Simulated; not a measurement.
# Ag4Nd2, PBE: a self-consistent calculation at fixed positions

Program: an electronic-structure code (development build), plane waves with its own PAW datasets. The cell is a known structure type with other elements put in, at an estimated volume. It was generated, and needn't be a real material.

## Input

Lengths are in Å, energies in eV and positions fractional. Keys for the starting density, mixing and convergence are left out.

```yaml
crystal:
  lattice:
    - [3.80902768, 3.80902768, 0.0]
    - [-3.80902768, 3.80902768, 0.0]
    - [1.90451333, 1.90451333, -4.75848569]
  atoms:
    - { symbol: Ag, position: [0.327, 0.0, 0.346] }
    - { symbol: Ag, position: [0.827, 0.5, 0.346] }
    - { symbol: Ag, position: [0.173, 0.5, 0.654] }
    - { symbol: Ag, position: [0.673, 0.0, 0.654] }
    - { symbol: Nd, position: [0.0, 0.0, 0.0], spin: 3.0 }
    - { symbol: Nd, position: [0.5, 0.5, 0.0], spin: 3.0 }
kpoints:
  mp_grid: { grid: [4, 4, 4], shift: [0.0, 0.5, 0.0] }
magnetization:
  spin_polarized: true
scf:
  occupations: { method: fermi_dirac, width: 0.0198 }
hamiltonian:
  pseudopotentials: { kind: paw }
  xc: pbe
basis:
  ecutwfc: 420
```

## Result

- Free energy: -45025.4473 eV per cell, -7504.2412 eV per atom (its zero depends on the PAW datasets)
- Energy extrapolated to zero smearing: -45025.4392 eV per cell
- Valence electrons: 104
- k-points at the start of the run: 32 (the crystal's symmetry wasn't imposed)
- Spin: collinear
- Total spin moment of the cell: about 7.2 μB

Electrons near each atom are the smooth valence density's integral over a sphere (radii in Å: Ag 1.40, Nd 1.40). The spheres may overlap, only waves up to 11 Å⁻¹ are summed, and the values aren't ionic charges. The spin moments are the program's own, from other spheres that don't overlap.

| Atom | Electrons | Spin moment, μB |
|---|---|---|
| Ag 1 | 18.07 | 0.02 |
| Ag 2 | 18.07 | 0.02 |
| Ag 3 | 18.07 | 0.02 |
| Ag 4 | 18.07 | 0.02 |
| Nd 5 | 11.56 | 3.36 |
| Nd 6 | 11.56 | 3.36 |

Long-wave Fourier components of the smooth valence density, as the integral over the cell of the density times exp(-iG·r), in electrons:

| h k l | d, Å | Re | Im |
|---|---|---|---|
| 0 0 1 | 4.758 | -16.4 | 0.00 |
| 1 1 0 | 3.536 | -10.4 | 0.00 |
| 1 -1 0 | 3.536 | -10.4 | 0.00 |
| 1 1 1 | 3.536 | -10.4 | 0.00 |
| 1 -1 1 | 3.536 | -10.4 | 0.00 |
| 0 2 0 | 2.693 | 57.7 | 0.00 |
| 2 0 1 | 2.693 | 57.7 | 0.00 |
| 1 1 -1 | 2.438 | 51.5 | 0.00 |
| 1 -1 -1 | 2.438 | 51.5 | 0.00 |
| 1 1 2 | 2.438 | 51.5 | 0.00 |
| 1 -1 2 | 2.438 | 51.5 | 0.00 |
| 0 0 2 | 2.379 | -5.40 | 0.00 |
| 2 0 0 | 2.344 | -13.6 | 0.00 |
| 0 2 1 | 2.344 | -13.6 | 0.00 |

This state isn't known to be the ground state. An open f shell has many self-consistent states, and a run often ends in a higher one.
